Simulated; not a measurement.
# Rh6Ce2B2, PBE: a self-consistent calculation at fixed positions

Program: an electronic-structure code (development build), plane waves with its own PAW datasets. The cell matches entry 1511032 of the Crystallography Open Database, at 1.002 times its volume per atom.

## Input

Lengths are in Å, energies in eV and positions fractional. Keys for the starting density, mixing and convergence are left out.

```yaml
crystal:
  lattice:
    - [4.1781614, 4.1781614, 0.0]
    - [0.0, 4.1781614, 4.1781614]
    - [4.1781614, 0.0, 4.1781614]
  atoms:
    - { symbol: Rh, position: [0.0, 0.5, 0.0], spin: 1.0 }
    - { symbol: Rh, position: [0.5, 0.0, 0.5], spin: 1.0 }
    - { symbol: Rh, position: [0.0, 0.0, 0.5], spin: 1.0 }
    - { symbol: Rh, position: [0.5, 0.5, 0.0], spin: 1.0 }
    - { symbol: Rh, position: [0.0, 0.5, 0.5], spin: 1.0 }
    - { symbol: Rh, position: [0.5, 0.0, 0.0], spin: 1.0 }
    - { symbol: Ce, position: [0.0, 0.0, 0.0], spin: 1.0 }
    - { symbol: Ce, position: [0.5, 0.5, 0.5], spin: 1.0 }
    - { symbol: B, position: [0.25, 0.25, 0.25] }
    - { symbol: B, position: [0.75, 0.75, 0.75] }
kpoints:
  mp_grid: { grid: [4, 4, 4], shift: [0.0, 0.0, 0.0] }
magnetization:
  spin_polarized: true
scf:
  occupations: { method: fermi_dirac, width: 0.0468 }
hamiltonian:
  pseudopotentials: { kind: paw }
  xc: pbe
basis:
  ecutwfc: 420
```

## Result

- Free energy: -51887.7996 eV per cell, -5188.7800 eV per atom (its zero depends on the PAW datasets)
- Energy extrapolated to zero smearing: -51887.7650 eV per cell
- Valence electrons: 132
- k-points at the start of the run: 8
- Spin: collinear
- Total spin moment of the cell: about -0.4 μB

Electrons near each atom are the smooth valence density's integral over a sphere (radii in Å: Rh 1.40, Ce 1.40, B 1.15). The spheres may overlap, only waves up to 11 Å⁻¹ are summed, and the values aren't ionic charges. The spin moments are the program's own, from other spheres that don't overlap.

| Atom | Electrons | Spin moment, μB |
|---|---|---|
| Rh 1 | 16.55 | 0.02 |
| Rh 2 | 16.55 | 0.02 |
| Rh 3 | 16.55 | 0.02 |
| Rh 4 | 16.55 | 0.02 |
| Rh 5 | 16.55 | 0.02 |
| Rh 6 | 16.55 | 0.02 |
| Ce 7 | 9.49 | -0.23 |
| Ce 8 | 9.49 | -0.23 |
| B 9 | 3.43 | 0.00 |
| B 10 | 3.43 | 0.00 |

Long-wave Fourier components of the smooth valence density, as its integral over the cell times exp(-iG·r), in electrons:

| h k l | d, Å | Re | Im |
|---|---|---|---|
| 0 1 1 | 4.178 | -16.3 | 0.00 |
| 1 0 1 | 4.178 | -16.3 | 0.00 |
| 1 1 0 | 4.178 | -16.3 | 0.00 |
| 0 1 -1 | 2.954 | -9.75 | 0.00 |
| 1 0 -1 | 2.954 | -9.75 | 0.00 |
| 1 1 2 | 2.954 | -9.75 | 0.00 |
| 1 2 1 | 2.954 | -9.75 | 0.00 |
| 1 -1 0 | 2.954 | -9.75 | 0.00 |
| 2 1 1 | 2.954 | -9.75 | 0.00 |
| 0 0 2 | 2.412 | 55.4 | 0.00 |
| 0 2 0 | 2.412 | 55.4 | 0.00 |
| 2 0 0 | 2.412 | 55.4 | 0.00 |
| 2 2 2 | 2.412 | 55.4 | 0.00 |
| 0 2 2 | 2.089 | 47.3 | 0.00 |

This state isn't known to be the ground state. An open f shell has many self-consistent states, and a run often ends in a higher one.
